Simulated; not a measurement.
# ScRu, r2SCAN: a self-consistent calculation at fixed positions

Program: an electronic-structure code (development build), plane waves with its own PAW datasets. The cell is a known structure type with other elements put in, then strained and with its atoms displaced. It was generated, and needn't be a real material.

## Input

Lengths are in Å, energies in eV and positions fractional. Keys for the starting density, mixing and convergence are left out.

```yaml
crystal:
  lattice:
    - [3.185014, 0.025192, 0.006711]
    - [0.025192, 3.096142, 0.010736]
    - [0.006711, 0.010736, 3.124813]
  atoms:
    - { symbol: Sc, position: [0.003558, 0.00999, 0.003278] }
    - { symbol: Ru, position: [0.514029, 0.484761, 0.507057] }
kpoints:
  mp_grid: { grid: [6, 6, 6], shift: [0.0, 0.5, 0.0] }
magnetization:
  spin_polarized: false
scf:
  occupations: { method: cold, width: 0.0312 }
  lower_state_search: "off"
hamiltonian:
  pseudopotentials: { kind: paw }
  xc: r2scan
basis:
  ecutwfc: 500
```

## Result

- Free energy: -8032.3919 eV per cell, -4016.1960 eV per atom (its zero depends on the PAW datasets)
- Energy extrapolated to zero smearing: -8032.3918 eV per cell
- Valence electrons: 27
- k-points at the start of the run: 108
- Spin: not polarised

Electrons near each atom are the smooth valence density's integral over a sphere (radii in Å: Sc 1.40, Ru 1.40). The spheres may overlap, only waves up to 11 Å⁻¹ are summed, and the values aren't ionic charges.

| Atom | Electrons |
|---|---|
| Sc 1 | 9.98 |
| Ru 2 | 15.35 |

Long-wave Fourier components of the smooth valence density, as its integral over the cell times exp(-iG·r), in electrons:

| h k l | d, Å | Re | Im |
|---|---|---|---|
| 1 0 0 | 3.185 | -3.53 | 0.76 |
| 0 0 1 | 3.125 | -3.49 | 0.31 |
| 0 1 0 | 3.096 | -3.45 | -1.38 |
| 1 1 0 | 2.238 | 11.6 | -0.34 |
| 1 0 1 | 2.235 | 11.5 | -1.11 |
| 1 0 -1 | 2.226 | 11.5 | -0.31 |
| 0 1 1 | 2.207 | 11.3 | -0.03 |
| 1 -1 0 | 2.202 | 11.2 | -1.05 |
| 0 1 -1 | 2.192 | 11.2 | 0.74 |
| 1 1 1 | 1.826 | -1.34 | -0.20 |
| 1 1 -1 | 1.813 | -1.29 | -0.47 |
| 1 -1 -1 | 1.802 | -1.23 | 0.87 |
| 1 -1 1 | 1.798 | -1.14 | 1.13 |
| 2 0 0 | 1.592 | 6.20 | -0.74 |

This state isn't known to be the ground state.
